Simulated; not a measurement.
# Se2Mn, a composed functional: a self-consistent calculation at fixed positions

Program: an electronic-structure code (development build), plane waves with its own PAW datasets. The cell is a known structure type with other elements put in, at an estimated volume. It was generated, and needn't be a real material.

## Input

Lengths are in Å, energies in eV and positions fractional. Keys for the starting density, mixing and convergence are left out.

```yaml
crystal:
  lattice:
    - [3.360681, 0.0, 0.0]
    - [-1.68034, 2.91044, 0.0]
    - [0.0, 0.0, 6.144386]
  atoms:
    - { symbol: Se, position: [0.3333, 0.6667, 0.25], spin: 0.0 }
    - { symbol: Se, position: [0.6667, 0.3333, 0.75], spin: 0.0 }
    - { symbol: Mn, position: [0.0, 0.0, 0.0], spin: 4.5 }
kpoints:
  mp_grid: { grid: [6, 6, 3], shift: [0, 0, 0] }
magnetization:
  spin_polarized: true
scf:
  occupations: { method: fermi_dirac, width: 0.0282 }
hamiltonian:
  pseudopotentials: { kind: paw }
  xc:
    exchange: pbe
    correlation: pbe
    exx: { coeff: 0.319, omega: 0.202 }
basis:
  ecutwfc: 420
```

## Result

- Free energy: -14841.1095 eV per cell, -4947.0365 eV per atom (its zero depends on the PAW datasets)
- Energy extrapolated to zero smearing: -14841.1081 eV per cell
- Valence electrons: 47
- k-points at the start of the run: 34
- Spin: collinear
- Total spin moment of the cell: about 3.1 μB

Electrons near each atom are the smooth valence density's integral over a sphere (radii in Å: Se 1.40, Mn 1.40). The spheres may overlap, only waves up to 11 Å⁻¹ are summed, and the values aren't ionic charges. The spin moments are the program's own, from other spheres that don't overlap.

| Atom | Electrons | Spin moment, μB |
|---|---|---|
| Se 1 | 15.06 | -0.29 |
| Se 2 | 15.06 | -0.29 |
| Mn 3 | 14.51 | 3.75 |

Long-wave Fourier components of the smooth valence density, as the integral over the cell of the density times exp(-iG·r), in electrons:

| h k l | d, Å | Re | Im |
|---|---|---|---|
| 0 0 1 | 6.144 | 13.4 | 0.00 |
| 0 0 2 | 3.072 | -11.6 | 0.00 |
| 0 1 0 | 2.910 | -0.53 | 0.00 |
| 1 0 0 | 2.910 | -0.53 | 0.00 |
| 1 -1 0 | 2.910 | -0.54 | 0.00 |
| 0 1 1 | 2.630 | 26.6 | 0.00 |
| 0 1 -1 | 2.630 | -7.74 | 0.00 |
| 1 0 1 | 2.630 | -7.74 | 0.00 |
| 1 0 -1 | 2.630 | 26.6 | 0.00 |
| 1 -1 1 | 2.630 | 26.6 | 0.00 |
| 1 -1 -1 | 2.630 | -7.73 | 0.00 |
| 0 1 2 | 2.113 | 16.1 | 0.00 |
| 0 1 -2 | 2.113 | 16.0 | 0.00 |
| 1 0 2 | 2.113 | 16.0 | 0.00 |

This state isn't known to be the ground state.
